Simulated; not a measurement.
# Tl3Y3Mg3, r2SCAN: a self-consistent calculation at fixed positions

Program: an electronic-structure code (development build), plane waves with its own PAW datasets. The cell is disordered. It was generated, and needn't be a real material.

## Input

Lengths are in Å, energies in eV and positions fractional. Keys for the starting density, mixing and convergence are left out.

```yaml
crystal:
  lattice:
    - [6.43337, -0.347555, -0.379425]
    - [-0.486964, 5.291197, 0.024663]
    - [1.552234, -1.024639, 6.894195]
  atoms:
    - { symbol: Tl, position: [0.081138, 0.992284, 0.142939] }
    - { symbol: Tl, position: [0.630986, 0.095368, 0.310899] }
    - { symbol: "Y", position: [0.713299, 0.853115, 0.89163] }
    - { symbol: "Y", position: [0.296579, 0.474925, 0.376478] }
    - { symbol: "Y", position: [0.167212, 0.459943, 0.926315] }
    - { symbol: Tl, position: [0.252395, 0.925848, 0.706746] }
    - { symbol: Mg, position: [0.846622, 0.59432, 0.329946] }
    - { symbol: Mg, position: [0.588348, 0.316983, 0.692368] }
    - { symbol: Mg, position: [0.943119, 0.078216, 0.534971] }
kpoints:
  mp_grid: { grid: [3, 4, 3], shift: [0.5, 0.5, 0.0] }
magnetization:
  spin_polarized: false
scf:
  occupations: { method: fermi_dirac }
  lower_state_search: "off"
hamiltonian:
  pseudopotentials: { kind: paw }
  xc: r2scan
basis:
  ecutwfc: 500
```

## Result

- Free energy: -51733.3097 eV per cell, -5748.1455 eV per atom (its zero depends on the PAW datasets)
- Energy extrapolated to zero smearing: -51733.2008 eV per cell
- Valence electrons: 102
- k-points at the start of the run: 18
- Spin: not polarised

Electrons near each atom are the smooth valence density's integral over a sphere (radii in Å: Tl 1.40, Y 1.40, Mg 1.40). The spheres may overlap, only waves up to 11 Å⁻¹ are summed, and the values aren't ionic charges.

| Atom | Electrons |
|---|---|
| Tl 1 | 11.56 |
| Tl 2 | 11.51 |
| Y 3 | 8.79 |
| Y 4 | 8.82 |
| Y 5 | 8.84 |
| Tl 6 | 11.50 |
| Mg 7 | 8.97 |
| Mg 8 | 9.08 |
| Mg 9 | 9.14 |

Long-wave Fourier components of the smooth valence density, as the integral over the cell of the density times exp(-iG·r), in electrons:

| h k l | d, Å | Re | Im |
|---|---|---|---|
| 0 0 1 | 6.973 | -7.94 | -2.45 |
| 1 0 0 | 6.315 | 7.70 | -0.72 |
| 0 1 0 | 5.207 | 14.0 | -4.68 |
| 1 0 1 | 5.069 | 11.3 | -13.5 |
| 0 1 -1 | 4.478 | 0.92 | 6.63 |
| 1 0 -1 | 4.370 | -2.88 | 1.89 |
| 1 -1 0 | 4.282 | 4.52 | -2.29 |
| 1 -1 1 | 4.055 | 7.01 | 3.12 |
| 0 1 1 | 3.922 | 0.19 | 11.0 |
| 1 1 0 | 3.797 | 7.50 | 11.3 |
| 0 0 2 | 3.486 | -12.4 | 8.31 |
| 1 1 -1 | 3.350 | -16.2 | -7.64 |
| 1 -1 -1 | 3.345 | 0.84 | 5.57 |
| 1 1 1 | 3.319 | -4.69 | 5.84 |

This state isn't known to be the ground state.
